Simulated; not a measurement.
# C6N2Br2, r2SCAN: a self-consistent calculation at fixed positions

Program: an electronic-structure code (development build), plane waves with its own PAW datasets. The cell is strained, with displaced atoms. It was generated, and needn't be a real material.

## Input

Lengths are in Å, energies in eV and positions fractional. Keys for the starting density, mixing and convergence are left out.

```yaml
crystal:
  lattice:
    - [4.875518, 0.115194, 0.074016]
    - [0.139575, 6.064689, -0.098403]
    - [-0.503528, -0.112403, 5.903518]
  atoms:
    - { symbol: C, position: [0.032791, 0.255264, 0.722688] }
    - { symbol: C, position: [0.946124, 0.755393, 0.274699] }
    - { symbol: C, position: [0.892449, 0.257399, 0.87888] }
    - { symbol: C, position: [0.092952, 0.746424, 0.114834] }
    - { symbol: C, position: [0.726535, 0.246555, 0.058884] }
    - { symbol: C, position: [0.272077, 0.763927, 0.959357] }
    - { symbol: "N", position: [0.554243, 0.259393, 0.174582] }
    - { symbol: "N", position: [0.433358, 0.756352, 0.806323] }
    - { symbol: Br, position: [0.249688, 0.232257, 0.512676] }
    - { symbol: Br, position: [0.737876, 0.7536, 0.478541] }
kpoints:
  mp_grid: { grid: [4, 3, 3], shift: [0.5, 0.0, 0.5] }
magnetization:
  spin_polarized: false
scf:
  occupations: { method: fermi_dirac }
  lower_state_search: "off"
hamiltonian:
  pseudopotentials: { kind: paw }
  xc: r2scan
basis:
  ecutwfc: 500
```

## Result

- Free energy: -7856.1981 eV per cell, -785.6198 eV per atom (its zero depends on the PAW datasets)
- Energy extrapolated to zero smearing: -7856.1981 eV per cell
- Valence electrons: 48
- k-points at the start of the run: 18
- Spin: not polarised

Electrons near each atom are the smooth valence density's integral over a sphere (radii in Å: C 1.06, N 1.02, Br 1.40). The spheres may overlap, only waves up to 11 Å⁻¹ are summed, and the values aren't ionic charges.

| Atom | Electrons |
|---|---|
| C 1 | 4.65 |
| C 2 | 4.63 |
| C 3 | 4.77 |
| C 4 | 4.80 |
| C 5 | 5.12 |
| C 6 | 4.80 |
| N 7 | 5.39 |
| N 8 | 5.09 |
| Br 9 | 6.46 |
| Br 10 | 6.56 |

Long-wave Fourier components of the smooth valence density, as the integral over the cell of the density times exp(-iG·r), in electrons:

| h k l | d, Å | Re | Im |
|---|---|---|---|
| 0 1 0 | 6.057 | 0.77 | 0.01 |
| 0 0 1 | 5.908 | 3.18 | -0.32 |
| 1 0 0 | 4.861 | 2.04 | 0.27 |
| 0 1 -1 | 4.303 | -2.12 | -0.41 |
| 0 1 1 | 4.159 | 1.08 | 0.01 |
| 1 0 -1 | 3.887 | -5.21 | -0.03 |
| 1 1 0 | 3.875 | 2.13 | -0.76 |
| 1 -1 0 | 3.712 | -2.46 | -0.56 |
| 1 0 1 | 3.633 | 3.29 | 0.16 |
| 1 1 -1 | 3.360 | 0.27 | 0.75 |
| 1 -1 -1 | 3.189 | -0.58 | 0.35 |
| 1 1 1 | 3.132 | 26.8 | 1.06 |
| 1 -1 1 | 3.099 | -26.3 | -1.96 |
| 0 2 0 | 3.029 | -25.9 | 0.91 |

This state isn't known to be the ground state.
